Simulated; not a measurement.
# Cu4S4, r2SCAN +U with spin-orbit coupling: a self-consistent calculation at fixed positions

Program: an electronic-structure code (development build), plane waves with its own PAW datasets. The cell is a known structure type with other elements put in, at an estimated volume. It was generated, and needn't be a real material.

## Input

Lengths are in Å, energies in eV and positions fractional. Keys for the starting density, mixing and convergence are left out.

```yaml
crystal:
  lattice:
    - [5.482162, 0.0, 0.0]
    - [0.0, 4.072992, 0.0]
    - [0.901335, 0.0, -5.929022]
  atoms:
    - { symbol: Cu, position: [0.25, 0.25, 0.0], spin: 1, spin_axis: [0.15029, 0.0, -0.98864] }
    - { symbol: Cu, position: [0.75, 0.75, 0.0], spin: 1, spin_axis: [0.15029, 0.0, -0.98864] }
    - { symbol: Cu, position: [0.25, 0.75, 0.5], spin: 1, spin_axis: [0.15029, 0.0, -0.98864] }
    - { symbol: Cu, position: [0.75, 0.25, 0.5], spin: 1, spin_axis: [0.15029, 0.0, -0.98864] }
    - { symbol: S, position: [0.0, 0.4621, 0.75] }
    - { symbol: S, position: [0.5, 0.9621, 0.75] }
    - { symbol: S, position: [0.0, 0.5379, 0.25] }
    - { symbol: S, position: [0.5, 0.0379, 0.25] }
kpoints:
  mp_grid: { grid: [4, 5, 3], shift: [0.5, 0.0, 0.5] }
magnetization:
  noncollinear: true
  spin_orbit: true
scf:
  occupations: { method: fermi_dirac, width: 0.0748 }
hamiltonian:
  pseudopotentials: { kind: paw_fr }
  xc: r2scan
  hubbard:
    projectors: all-electron-ortho-atomic
    sites: [{ species: Cu, l: d, u_eff: 6.27 }]
basis:
  ecutwfc: 500
```

## Result

- Free energy: -30138.3100 eV per cell, -3767.2887 eV per atom (its zero depends on the PAW datasets)
- Energy extrapolated to zero smearing: -30138.2883 eV per cell
- Valence electrons: 100
- k-points at the start of the run: 18
- Spin: spinor wavefunctions, with every site's spin moment under 0.01 μB

Electrons near each atom are the smooth valence density's integral over a sphere (radii in Å: Cu 1.40, S 1.32). The spheres may overlap, only waves up to 11 Å⁻¹ are summed, and the values aren't ionic charges.

| Atom | Electrons |
|---|---|
| Cu 1 | 18.87 |
| Cu 2 | 18.87 |
| Cu 3 | 18.87 |
| Cu 4 | 18.87 |
| S 5 | 5.42 |
| S 6 | 5.42 |
| S 7 | 5.42 |
| S 8 | 5.42 |

Eigenvalues of the Hubbard occupation matrices (spin and orbital together):

- Cu 1 3d: 0.90 0.90 0.99 0.99 0.99 0.99 0.99 0.99 1.00 1.00
- Cu 2 3d: 0.90 0.90 0.99 0.99 0.99 0.99 0.99 0.99 1.00 1.00
- Cu 3 3d: 0.90 0.90 0.99 0.99 0.99 0.99 0.99 0.99 1.00 1.00
- Cu 4 3d: 0.90 0.90 0.99 0.99 0.99 0.99 0.99 0.99 1.00 1.00

Long-wave Fourier components of the smooth valence density, as its integral over the cell times exp(-iG·r), in electrons:

| h k l | d, Å | Re | Im |
|---|---|---|---|
| 1 1 0 | 3.256 | -11.4 | 0.00 |
| 1 -1 0 | 3.256 | -11.4 | 0.00 |
| 1 1 1 | 2.969 | -55.8 | 0.00 |
| 1 -1 1 | 2.969 | 55.8 | 0.00 |
| 0 0 2 | 2.965 | 47.6 | 0.00 |
| 1 1 -1 | 2.751 | -58.2 | 0.00 |
| 1 -1 -1 | 2.751 | 58.2 | 0.00 |
| 2 0 0 | 2.710 | -47.1 | 0.00 |
| 1 1 2 | 2.298 | 5.38 | 0.00 |
| 1 -1 2 | 2.298 | 5.38 | 0.00 |
| 2 0 2 | 2.169 | -53.2 | 0.00 |
| 1 1 -2 | 2.100 | 3.62 | 0.00 |
| 1 -1 -2 | 2.100 | 3.62 | 0.00 |
| 0 2 0 | 2.037 | -43.6 | 0.00 |

This state isn't known to be the ground state.
